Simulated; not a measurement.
# Pt3Bi8, PBE: a self-consistent calculation at fixed positions

Program: an electronic-structure code (development build), plane waves with its own PAW datasets. The cell is a crystal's, with a point defect. It was generated, and needn't be a real material.

## Input

Lengths are in Å, energies in eV and positions fractional. Keys for the starting density, mixing and convergence are left out.

```yaml
crystal:
  lattice:
    - [6.736082, -0.033632, 0.004882]
    - [-0.033632, 6.73307, -0.020244]
    - [0.004882, -0.020244, 6.800622]
  atoms:
    - { symbol: Pt, position: [0.005493, 0.002526, 0.981296] }
    - { symbol: Pt, position: [0.514084, 0.993985, 0.495994] }
    - { symbol: Pt, position: [0.006003, 0.482475, 0.515957] }
    - { symbol: Bi, position: [0.341447, 0.371778, 0.388786] }
    - { symbol: Bi, position: [0.133802, 0.636544, 0.856963] }
    - { symbol: Bi, position: [0.875184, 0.141935, 0.609623] }
    - { symbol: Bi, position: [0.615028, 0.866267, 0.119126] }
    - { symbol: Bi, position: [0.657385, 0.630339, 0.63114] }
    - { symbol: Bi, position: [0.873523, 0.364347, 0.10698] }
    - { symbol: Bi, position: [0.127394, 0.871873, 0.39797] }
    - { symbol: Bi, position: [0.369647, 0.1426, 0.879234] }
kpoints:
  mp_grid: { grid: [3, 3, 3], shift: [0.0, 0.5, 0.0] }
magnetization:
  spin_polarized: false
scf:
  occupations: { method: fermi_dirac }
  lower_state_search: "off"
hamiltonian:
  pseudopotentials: { kind: paw }
  xc: pbe
basis:
  ecutwfc: 420
```

## Result

- Free energy: -136741.6033 eV per cell, -12431.0548 eV per atom (its zero depends on the PAW datasets)
- Energy extrapolated to zero smearing: -136741.4901 eV per cell
- Valence electrons: 174
- k-points at the start of the run: 14
- Spin: not polarised

Electrons near each atom are the smooth valence density's integral over a sphere (radii in Å: Pt 1.40, Bi 1.40). The spheres may overlap, only waves up to 11 Å⁻¹ are summed, and the values aren't ionic charges.

| Atom | Electrons |
|---|---|
| Pt 1 | 17.00 |
| Pt 2 | 17.00 |
| Pt 3 | 17.28 |
| Bi 4 | 12.86 |
| Bi 5 | 12.86 |
| Bi 6 | 12.99 |
| Bi 7 | 12.79 |
| Bi 8 | 12.82 |
| Bi 9 | 12.79 |
| Bi 10 | 12.85 |
| Bi 11 | 12.81 |

Long-wave Fourier components of the smooth valence density, as its integral over the cell times exp(-iG·r), in electrons:

| h k l | d, Å | Re | Im |
|---|---|---|---|
| 0 0 1 | 6.801 | -18.2 | 6.93 |
| 1 0 0 | 6.736 | 19.4 | -1.23 |
| 0 1 0 | 6.733 | 15.3 | -2.46 |
| 0 1 -1 | 4.799 | 14.9 | 2.48 |
| 1 0 1 | 4.789 | 9.71 | 5.23 |
| 1 -1 0 | 4.786 | -14.7 | 4.48 |
| 1 0 -1 | 4.782 | 10.5 | -4.25 |
| 0 1 1 | 4.770 | 13.2 | -2.18 |
| 1 1 0 | 4.738 | -17.4 | -2.70 |
| 1 -1 1 | 3.924 | 17.3 | -2.88 |
| 1 -1 -1 | 3.904 | 9.27 | -3.83 |
| 1 1 -1 | 3.893 | 15.1 | -3.41 |
| 1 1 1 | 3.882 | 13.1 | -1.29 |
| 0 0 2 | 3.400 | 41.9 | 0.74 |

This state isn't known to be the ground state.
